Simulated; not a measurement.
# K2LiPF6, r2SCAN: a self-consistent calculation at fixed positions

Program: an electronic-structure code (development build), plane waves with its own PAW datasets. The cell is a known structure type with other elements put in, at an estimated volume. It was generated, and needn't be a real material.

## Input

Lengths are in Å, energies in eV and positions fractional. Keys for the starting density, mixing and convergence are left out.

```yaml
crystal:
  lattice:
    - [0.0, 4.003514, 4.003514]
    - [4.003514, 0.0, 4.003514]
    - [4.003514, 4.003514, 0.0]
  atoms:
    - { symbol: K, position: [0.25, 0.25, 0.25] }
    - { symbol: K, position: [0.75, 0.75, 0.75] }
    - { symbol: Li, position: [0.5, 0.5, 0.5] }
    - { symbol: P, position: [0.0, 0.0, 0.0] }
    - { symbol: F, position: [0.7689, 0.2311, 0.2311] }
    - { symbol: F, position: [0.2311, 0.7689, 0.2311] }
    - { symbol: F, position: [0.2311, 0.7689, 0.7689] }
    - { symbol: F, position: [0.7689, 0.2311, 0.7689] }
    - { symbol: F, position: [0.2311, 0.2311, 0.7689] }
    - { symbol: F, position: [0.7689, 0.7689, 0.2311] }
kpoints:
  mp_grid: { grid: [4, 4, 4], shift: [0.0, 0.0, 0.0] }
magnetization:
  spin_polarized: false
scf:
  occupations: { method: fermi_dirac, width: 0.0867 }
  lower_state_search: "off"
hamiltonian:
  pseudopotentials: { kind: paw }
  xc: r2scan
basis:
  ecutwfc: 500
```

## Result

- Free energy: -8915.7603 eV per cell, -891.5760 eV per atom (its zero depends on the PAW datasets)
- Energy extrapolated to zero smearing: -8915.7603 eV per cell
- Valence electrons: 68
- k-points at the start of the run: 8
- Spin: not polarised

Electrons near each atom are the smooth valence density's integral over a sphere (radii in Å: K 1.40, Li 1.40, P 1.39, F 0.96). The spheres may overlap, only waves up to 11 Å⁻¹ are summed, and the values aren't ionic charges.

| Atom | Electrons |
|---|---|
| K 1 | 7.84 |
| K 2 | 7.84 |
| Li 3 | 2.86 |
| P 4 | 6.04 |
| F 5 | 6.78 |
| F 6 | 6.78 |
| F 7 | 6.78 |
| F 8 | 6.78 |
| F 9 | 6.78 |
| F 10 | 6.78 |

Long-wave Fourier components of the smooth valence density, as its integral over the cell times exp(-iG·r), in electrons:

| h k l | d, Å | Re | Im |
|---|---|---|---|
| 0 0 1 | 4.623 | 5.23 | 0.00 |
| 0 1 0 | 4.623 | 5.23 | 0.00 |
| 1 0 0 | 4.623 | 5.23 | 0.00 |
| 1 1 1 | 4.623 | 5.23 | 0.00 |
| 0 1 1 | 4.003 | 4.80 | 0.00 |
| 1 0 1 | 4.003 | 4.80 | 0.00 |
| 1 1 0 | 4.003 | 4.80 | 0.00 |
| 0 1 -1 | 2.831 | 2.60 | 0.00 |
| 1 0 -1 | 2.831 | 2.60 | 0.00 |
| 1 1 2 | 2.831 | 2.60 | 0.00 |
| 1 -1 0 | 2.831 | 2.60 | 0.00 |
| 1 2 1 | 2.831 | 2.60 | 0.00 |
| 2 1 1 | 2.831 | 2.60 | 0.00 |
| 0 1 2 | 2.414 | -1.83 | 0.00 |

This state isn't known to be the ground state.
